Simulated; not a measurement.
# Ni2Os4, a composed functional: a self-consistent calculation at fixed positions

Program: an electronic-structure code (development build), plane waves with its own PAW datasets. The cell is a known structure type with other elements put in, at an estimated volume. It was generated, and needn't be a real material.

## Input

Lengths are in Å, energies in eV and positions fractional. Keys for the starting density, mixing and convergence are left out.

```yaml
crystal:
  lattice:
    - [0.0, 3.348761, 3.348761]
    - [3.348761, 0.0, 3.348761]
    - [3.348761, 3.348761, 0.0]
  atoms:
    - { symbol: Ni, position: [0.0, 0.0, 0.0] }
    - { symbol: Ni, position: [0.25, 0.25, 0.25] }
    - { symbol: Os, position: [0.625, 0.625, 0.625] }
    - { symbol: Os, position: [0.125, 0.625, 0.625] }
    - { symbol: Os, position: [0.625, 0.625, 0.125] }
    - { symbol: Os, position: [0.625, 0.125, 0.625] }
kpoints:
  mp_grid: { grid: [3, 3, 3], shift: [0, 0, 0] }
magnetization:
  spin_polarized: false
scf:
  occupations: { method: fermi_dirac }
hamiltonian:
  pseudopotentials: { kind: paw }
  xc:
    exchange: pbe
    correlation: pbe
    exx: { coeff: 0.19, omega: 0.32 }
basis:
  ecutwfc: 420
```

## Result

The hybrid ran on the mesh above. Its free energy and density were then corrected to a 5×5×5 mesh, by adding the change that a PBE run showed between the two meshes.

- Free energy: -57209.7089 eV per cell, -9534.9515 eV per atom (its zero depends on the PAW datasets)
- Valence electrons: 100
- k-points at the start of the run: 4
- Spin: not polarised

Electrons near each atom are the smooth valence density's integral over a sphere (radii in Å: Ni 1.38, Os 1.40). The spheres may overlap, only waves up to 11 Å⁻¹ are summed, and the values aren't ionic charges.

| Atom | Electrons |
|---|---|
| Ni 1 | 17.81 |
| Ni 2 | 17.81 |
| Os 3 | 16.02 |
| Os 4 | 16.02 |
| Os 5 | 16.02 |
| Os 6 | 16.02 |

Long-wave Fourier components of the smooth valence density, as its integral over the cell times exp(-iG·r), in electrons:

| h k l | d, Å | Re | Im |
|---|---|---|---|
| 0 0 1 | 3.867 | -0.72 | 0.72 |
| 0 1 0 | 3.867 | -0.72 | 0.72 |
| 1 0 0 | 3.867 | -0.72 | 0.72 |
| 1 1 1 | 3.867 | -0.72 | -0.72 |
| 1 2 1 | 2.368 | 23.9 | 0.00 |
| 2 1 1 | 2.368 | 23.9 | 0.00 |
| 0 1 -1 | 2.368 | 23.9 | 0.00 |
| 1 0 -1 | 2.368 | 23.9 | 0.00 |
| 1 1 2 | 2.368 | 23.9 | 0.00 |
| 1 -1 0 | 2.368 | 23.9 | 0.00 |
| 0 1 2 | 2.019 | 17.9 | 17.9 |
| 0 2 1 | 2.019 | 17.9 | 17.9 |
| 1 0 2 | 2.019 | 17.9 | 17.9 |
| 1 1 -1 | 2.019 | 17.9 | -17.9 |

This state isn't known to be the ground state.
